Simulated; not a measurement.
# Ca2Sn2Si2O10, a composed functional: a self-consistent calculation at fixed positions

Program: an electronic-structure code (development build), plane waves with its own PAW datasets. The cell is a crystal's, with a point defect. It was generated, and needn't be a real material.

## Input

Lengths are in Å, energies in eV and positions fractional. Keys for the starting density, mixing and convergence are left out.

```yaml
crystal:
  lattice:
    - [-7.426613, -0.022159, 0.200165]
    - [-1.470292, -4.597726, 3.156098]
    - [-1.442757, 4.581197, 3.143974]
  atoms:
    - { symbol: Ca, position: [0.761655, 0.82766, 0.143967] }
    - { symbol: Ca, position: [0.25934, 0.152895, 0.837286] }
    - { symbol: Sn, position: [0.499015, 0.504617, 0.505414] }
    - { symbol: Sn, position: [0.005397, 0.496399, 0.497512] }
    - { symbol: Si, position: [0.247775, 0.816146, 0.180523] }
    - { symbol: O, position: [0.757216, 0.173271, 0.81109] }
    - { symbol: O, position: [0.255546, 0.409415, 0.583348] }
    - { symbol: O, position: [0.749332, 0.594375, 0.423812] }
    - { symbol: O, position: [0.0956, 0.103413, 0.231468] }
    - { symbol: O, position: [0.418069, 0.757724, 0.883375] }
    - { symbol: O, position: [0.902484, 0.90563, 0.768485] }
    - { symbol: O, position: [0.586658, 0.247948, 0.105661] }
    - { symbol: O, position: [0.633892, 0.177995, 0.603135] }
    - { symbol: O, position: [0.868562, 0.407935, 0.823501] }
    - { symbol: O, position: [0.380112, 0.82019, 0.401647] }
    - { symbol: Si, position: [0.134457, 0.59999, 0.181577] }
kpoints:
  mp_grid: { grid: [3, 4, 4], shift: [0.0, 0.0, 0.0] }
magnetization:
  spin_polarized: false
scf:
  occupations: { method: fermi_dirac, width: 0.1247 }
  lower_state_search: "off"
hamiltonian:
  pseudopotentials: { kind: paw }
  xc:
    exchange: { pbe: { weight: 1.0, kappa: 1.288, mu: 0.1903 } }
    correlation: pbe
basis:
  ecutwfc: 420
```

## Result

- Free energy: -22545.2931 eV per cell, -1409.0808 eV per atom (its zero depends on the PAW datasets)
- Energy extrapolated to zero smearing: -22545.1461 eV per cell
- Valence electrons: 116
- k-points at the start of the run: 26
- Spin: not polarised

Electrons near each atom are the smooth valence density's integral over a sphere (radii in Å: Ca 1.40, Sn 1.40, Si 1.40, O 0.95). The spheres may overlap, only waves up to 11 Å⁻¹ are summed, and the values aren't ionic charges.

| Atom | Electrons |
|---|---|
| Ca 1 | 8.50 |
| Ca 2 | 8.58 |
| Sn 3 | 12.60 |
| Sn 4 | 12.84 |
| Si 5 | 6.16 |
| O 6 | 5.35 |
| O 7 | 5.72 |
| O 8 | 5.72 |
| O 9 | 5.81 |
| O 10 | 5.79 |
| O 11 | 5.59 |
| O 12 | 5.50 |
| O 13 | 5.52 |
| O 14 | 5.53 |
| O 15 | 5.72 |
| Si 16 | 4.42 |

Long-wave Fourier components of the smooth valence density, as its integral over the cell times exp(-iG·r), in electrons:

| h k l | d, Å | Re | Im |
|---|---|---|---|
| 1 0 0 | 6.657 | -2.30 | 4.36 |
| 0 1 0 | 5.154 | -12.8 | -3.20 |
| 0 0 1 | 5.143 | -15.7 | 6.28 |
| 1 1 0 | 5.089 | -0.70 | -2.07 |
| 1 0 1 | 5.059 | 1.09 | 2.97 |
| 0 1 -1 | 4.589 | 13.7 | -1.25 |
| 1 1 -1 | 3.786 | 5.29 | -2.63 |
| 1 -1 1 | 3.771 | -1.98 | -6.64 |
| 1 0 -1 | 3.499 | 3.32 | 2.50 |
| 1 -1 0 | 3.497 | 0.07 | 1.09 |
| 1 1 1 | 3.469 | -2.43 | 1.92 |
| 2 1 0 | 3.436 | -33.6 | 1.80 |
| 2 0 1 | 3.421 | -29.5 | -1.30 |
| 2 0 0 | 3.328 | -2.75 | 4.78 |

This state isn't known to be the ground state.
